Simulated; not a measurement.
# Cd, PBE: a self-consistent calculation at fixed positions

Program: an electronic-structure code (development build), plane waves with its own PAW datasets. The system is an isolated atom, molecule or cluster in a periodic box.

## Input

Lengths are in Å, energies in eV and positions fractional. Keys for the starting density, mixing and convergence are left out.

```yaml
crystal:
  lattice:
    - [6.635814, 0.0, 0.0]
    - [0.0, 9.066614, 0.0]
    - [0.0, 0.0, 9.230361]
  atoms:
    - { symbol: Cd, position: [0.704731, 0.625974, 0.183991] }
kpoints:
  mp_grid: { grid: [1, 1, 1], shift: [0.0, 0.0, 0.0] }
magnetization:
  spin_polarized: false
scf:
  occupations: { method: fermi_dirac }
  lower_state_search: "off"
hamiltonian:
  pseudopotentials: { kind: paw }
  xc: pbe
basis:
  ecutwfc: 420
```

## Result

- Free energy: -8253.7784 eV per cell, -8253.7784 eV per atom (its zero depends on the PAW datasets)
- Energy extrapolated to zero smearing: -8253.7784 eV per cell
- Valence electrons: 20
- k-points at the start of the run: 1
- Spin: not polarised

Electrons near each atom are the smooth valence density's integral over a sphere (radii in Å: Cd 1.40). The spheres may overlap, only waves up to 11 Å⁻¹ are summed, and the values aren't ionic charges.

| Atom | Electrons |
|---|---|
| Cd 1 | 18.59 |

Long-wave Fourier components of the smooth valence density, as its integral over the cell times exp(-iG·r), in electrons:

| h k l | d, Å | Re | Im |
|---|---|---|---|
| 0 0 1 | 9.230 | 7.66 | -17.4 |
| 0 1 0 | 9.067 | -13.3 | 13.5 |
| 1 0 0 | 6.636 | -5.10 | 17.4 |
| 0 1 1 | 6.468 | 6.67 | 16.8 |
| 0 1 -1 | 6.468 | -16.9 | -6.46 |
| 1 0 1 | 5.388 | 13.3 | 11.2 |
| 1 0 -1 | 5.388 | -17.2 | 2.26 |
| 1 1 0 | 5.355 | -8.43 | -15.2 |
| 1 -1 0 | 5.355 | 15.3 | -8.24 |
| 1 1 1 | 4.632 | -16.6 | 1.53 |
| 1 1 -1 | 4.632 | 10.0 | -13.3 |
| 1 -1 1 | 4.632 | -1.33 | -16.6 |
| 1 -1 -1 | 4.632 | 13.1 | 10.2 |
| 0 0 2 | 4.615 | -11.2 | -12.3 |

This state isn't known to be the ground state.
